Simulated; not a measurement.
# Re2LuB2, LDA +U: a self-consistent calculation at fixed positions

Program: an electronic-structure code (development build), plane waves with its own PAW datasets. The cell is a known structure type with other elements put in, at an estimated volume. It was generated, and needn't be a real material.

## Input

Lengths are in Å, energies in eV and positions fractional. Keys for the starting density, mixing and convergence are left out.

```yaml
crystal:
  lattice:
    - [0.0, 3.558745, 0.0]
    - [3.558745, 0.0, 0.0]
    - [1.779372, 1.779372, -4.723296]
  atoms:
    - { symbol: Re, position: [0.75, 0.25, 0.5] }
    - { symbol: Re, position: [0.25, 0.75, 0.5] }
    - { symbol: Lu, position: [0.0, 0.0, 0.0] }
    - { symbol: B, position: [0.375, 0.375, 0.25] }
    - { symbol: B, position: [0.625, 0.625, 0.75] }
kpoints:
  mp_grid: { grid: [5, 5, 4], shift: [0.0, 0.0, 0.5] }
magnetization:
  spin_polarized: false
scf:
  occupations: { method: fermi_dirac }
  lower_state_search: "off"
hamiltonian:
  pseudopotentials: { kind: paw }
  xc: lda
  hubbard:
    projectors: all-electron-ortho-atomic
    sites: [{ species: Lu, l: f, u_eff: 5.78 }]
basis:
  ecutwfc: 420
```

## Result

- Free energy: -36008.3052 eV per cell, -7201.6610 eV per atom (its zero depends on the PAW datasets)
- Energy extrapolated to zero smearing: -36008.2520 eV per cell
- Valence electrons: 61
- k-points at the start of the run: 30
- Spin: not polarised

Electrons near each atom are the smooth valence density's integral over a sphere (radii in Å: Re 1.40, Lu 1.40, B 1.15). The spheres may overlap, only waves up to 11 Å⁻¹ are summed, and the values aren't ionic charges.

| Atom | Electrons |
|---|---|
| Re 1 | 14.68 |
| Re 2 | 14.68 |
| Lu 3 | 23.24 |
| B 4 | 3.36 |
| B 5 | 3.36 |

Eigenvalues of the Hubbard occupation matrices (for one spin):

- Lu 3 4f: 1.00 1.00 1.00 1.00 1.00 1.00 1.00

Long-wave Fourier components of the smooth valence density, as its integral over the cell times exp(-iG·r), in electrons:

| h k l | d, Å | Re | Im |
|---|---|---|---|
| 0 0 1 | 4.723 | -2.21 | 0.00 |
| 0 1 0 | 3.330 | 15.9 | 0.00 |
| 1 0 0 | 3.330 | 15.9 | 0.00 |
| 0 1 1 | 3.330 | 15.9 | 0.00 |
| 1 0 1 | 3.330 | 15.9 | 0.00 |
| 1 1 1 | 2.516 | 4.06 | 0.00 |
| 1 -1 0 | 2.516 | 4.06 | 0.00 |
| 0 0 2 | 2.362 | 24.9 | 0.00 |
| 0 1 -1 | 2.358 | 15.9 | 0.00 |
| 1 0 -1 | 2.358 | 15.9 | 0.00 |
| 0 1 2 | 2.358 | 15.9 | 0.00 |
| 1 0 2 | 2.358 | 15.9 | 0.00 |
| 1 1 0 | 2.221 | 24.8 | 0.00 |
| 1 -1 1 | 2.221 | 24.8 | 0.00 |

This state isn't known to be the ground state.
